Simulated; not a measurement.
# Na2O4Cu2, r2SCAN +U: a self-consistent calculation at fixed positions

Program: an electronic-structure code (development build), plane waves with its own PAW datasets. The cell is a known structure type with other elements put in, at an estimated volume. It was generated, and needn't be a real material.

## Input

Lengths are in Å, energies in eV and positions fractional. Keys for the starting density, mixing and convergence are left out.

```yaml
crystal:
  lattice:
    - [3.09585057, -1.78738858, 5.17374169]
    - [-1.54792478, 2.68108838, 0.0]
    - [3.09585057, 1.78738858, -5.17374169]
  atoms:
    - { symbol: Na, position: [0.0, 0.0, 0.0] }
    - { symbol: Na, position: [0.5, 0.0, 0.5] }
    - { symbol: O, position: [0.468, 0.468, 0.766] }
    - { symbol: O, position: [0.968, 0.468, 0.266] }
    - { symbol: O, position: [0.032, 0.532, 0.734] }
    - { symbol: O, position: [0.532, 0.532, 0.234] }
    - { symbol: Cu, position: [0.0, 0.0, 0.5] }
    - { symbol: Cu, position: [0.5, 0.0, 0.0] }
kpoints:
  mp_grid: { grid: [4, 7, 4], shift: [0.0, 0.0, 0.0] }
magnetization:
  spin_polarized: true
scf:
  occupations: { method: gaussian, width: 0.0228 }
hamiltonian:
  pseudopotentials: { kind: paw }
  xc: r2scan
  hubbard:
    projectors: all-electron-ortho-atomic
    sites: [{ species: Cu, l: d, u_eff: 1.85 }]
basis:
  ecutwfc: 500
```

## Result

- Free energy: -18511.3057 eV per cell, -2313.9132 eV per atom (its zero depends on the PAW datasets)
- Energy extrapolated to zero smearing: -18511.3057 eV per cell
- Valence electrons: 80
- k-points at the start of the run: 58
- Spin: collinear
- Total spin moment of the cell: about 4.0 μB

Electrons near each atom are the smooth valence density's integral over a sphere (radii in Å: Na 1.40, O 0.95, Cu 1.40). The spheres may overlap, only waves up to 11 Å⁻¹ are summed, and the values aren't ionic charges. The spin moments are the program's own, from other spheres that don't overlap.

| Atom | Electrons | Spin moment, μB |
|---|---|---|
| Na 1 | 8.57 | 0.01 |
| Na 2 | 8.57 | 0.01 |
| O 3 | 5.63 | 0.52 |
| O 4 | 5.63 | 0.52 |
| O 5 | 5.63 | 0.52 |
| O 6 | 5.63 | 0.52 |
| Cu 7 | 18.78 | 0.94 |
| Cu 8 | 18.78 | 0.94 |

Long-wave Fourier components of the smooth valence density, as the integral over the cell of the density times exp(-iG·r), in electrons:

| h k l | d, Å | Re | Im |
|---|---|---|---|
| 1 0 -1 | 5.174 | -24.8 | 0.00 |
| 1 -1 1 | 2.642 | -12.8 | 0.00 |
| 1 -1 -1 | 2.642 | -12.8 | 0.00 |
| 1 0 1 | 2.642 | -12.8 | 0.00 |
| 2 0 -2 | 2.587 | 25.9 | 0.00 |
| 0 1 0 | 2.534 | 23.4 | 0.00 |
| 2 -1 0 | 2.534 | 23.4 | 0.00 |
| 0 0 2 | 2.534 | 23.4 | 0.00 |
| 2 0 0 | 2.206 | 48.3 | 0.00 |
| 0 1 -2 | 2.206 | 48.3 | 0.00 |
| 2 -1 -2 | 2.206 | 48.3 | 0.00 |
| 1 1 -1 | 2.029 | -6.32 | 0.00 |
| 3 -1 -1 | 2.029 | -6.32 | 0.00 |
| 1 0 -3 | 2.029 | -6.32 | 0.00 |

This state isn't known to be the ground state.
